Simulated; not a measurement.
# Ca2S2O8, PBEsol: a self-consistent calculation at fixed positions

Program: an electronic-structure code (development build), plane waves with its own PAW datasets. The cell matches entry 9017810 of the Crystallography Open Database, at 0.972 times its volume per atom.

## Input

Lengths are in Å, energies in eV and positions fractional. Keys for the starting density, mixing and convergence are left out.

```yaml
crystal:
  lattice:
    - [-6.93363774, 0.0, 0.0]
    - [0.0, -3.46287205, 3.09072203]
    - [0.0, 3.46287205, 3.09072203]
  atoms:
    - { symbol: Ca, position: [0.25, 0.34637, 0.34637] }
    - { symbol: Ca, position: [0.75, 0.65363, 0.65363] }
    - { symbol: S, position: [0.75, 0.1554, 0.1554] }
    - { symbol: S, position: [0.25, 0.8446, 0.8446] }
    - { symbol: O, position: [0.75, 0.8431, 0.1897] }
    - { symbol: O, position: [0.75, 0.1897, 0.8431] }
    - { symbol: O, position: [0.25, 0.1569, 0.8103] }
    - { symbol: O, position: [0.25, 0.8103, 0.1569] }
    - { symbol: O, position: [0.9203, 0.2967, 0.2967] }
    - { symbol: O, position: [0.5797, 0.2967, 0.2967] }
    - { symbol: O, position: [0.4203, 0.7033, 0.7033] }
    - { symbol: O, position: [0.0797, 0.7033, 0.7033] }
kpoints:
  mp_grid: { grid: [3, 4, 4], shift: [0.0, 0.0, 0.0] }
magnetization:
  spin_polarized: false
scf:
  occupations: { method: tetrahedron }
  lower_state_search: "off"
hamiltonian:
  pseudopotentials: { kind: paw }
  xc: pbesol
basis:
  ecutwfc: 420
```

## Result

- Free energy: -9851.1005 eV per cell, -820.9250 eV per atom (its zero depends on the PAW datasets)
- Valence electrons: 80
- k-points at the start of the run: 14
- Spin: not polarised

Electrons near each atom are the smooth valence density's integral over a sphere (radii in Å: Ca 1.40, S 1.32, O 0.95). The spheres may overlap, only waves up to 11 Å⁻¹ are summed, and the values aren't ionic charges.

| Atom | Electrons |
|---|---|
| Ca 1 | 8.50 |
| Ca 2 | 8.50 |
| S 3 | 10.34 |
| S 4 | 10.34 |
| O 5 | 5.95 |
| O 6 | 5.95 |
| O 7 | 5.95 |
| O 8 | 5.95 |
| O 9 | 5.98 |
| O 10 | 5.98 |
| O 11 | 5.98 |
| O 12 | 5.98 |

Long-wave Fourier components of the smooth valence density, as its integral over the cell times exp(-iG·r), in electrons:

| h k l | d, Å | Re | Im |
|---|---|---|---|
| 0 0 1 | 4.612 | -0.47 | 0.00 |
| 0 1 0 | 4.612 | -0.47 | 0.00 |
| 1 0 1 | 3.840 | 4.55 | 0.00 |
| 1 0 -1 | 3.840 | -4.55 | 0.00 |
| 1 1 0 | 3.840 | 4.55 | 0.00 |
| 1 -1 0 | 3.840 | -4.55 | 0.00 |
| 2 0 0 | 3.467 | -26.9 | 0.00 |
| 0 1 -1 | 3.463 | 26.4 | 0.00 |
| 0 1 1 | 3.091 | -3.09 | 0.00 |
| 1 1 1 | 2.823 | 12.6 | 0.00 |
| 1 -1 -1 | 2.823 | -12.6 | 0.00 |
| 2 0 1 | 2.771 | -6.66 | 0.00 |
| 2 0 -1 | 2.771 | -6.66 | 0.00 |
| 2 1 0 | 2.771 | -6.66 | 0.00 |

This state isn't known to be the ground state.
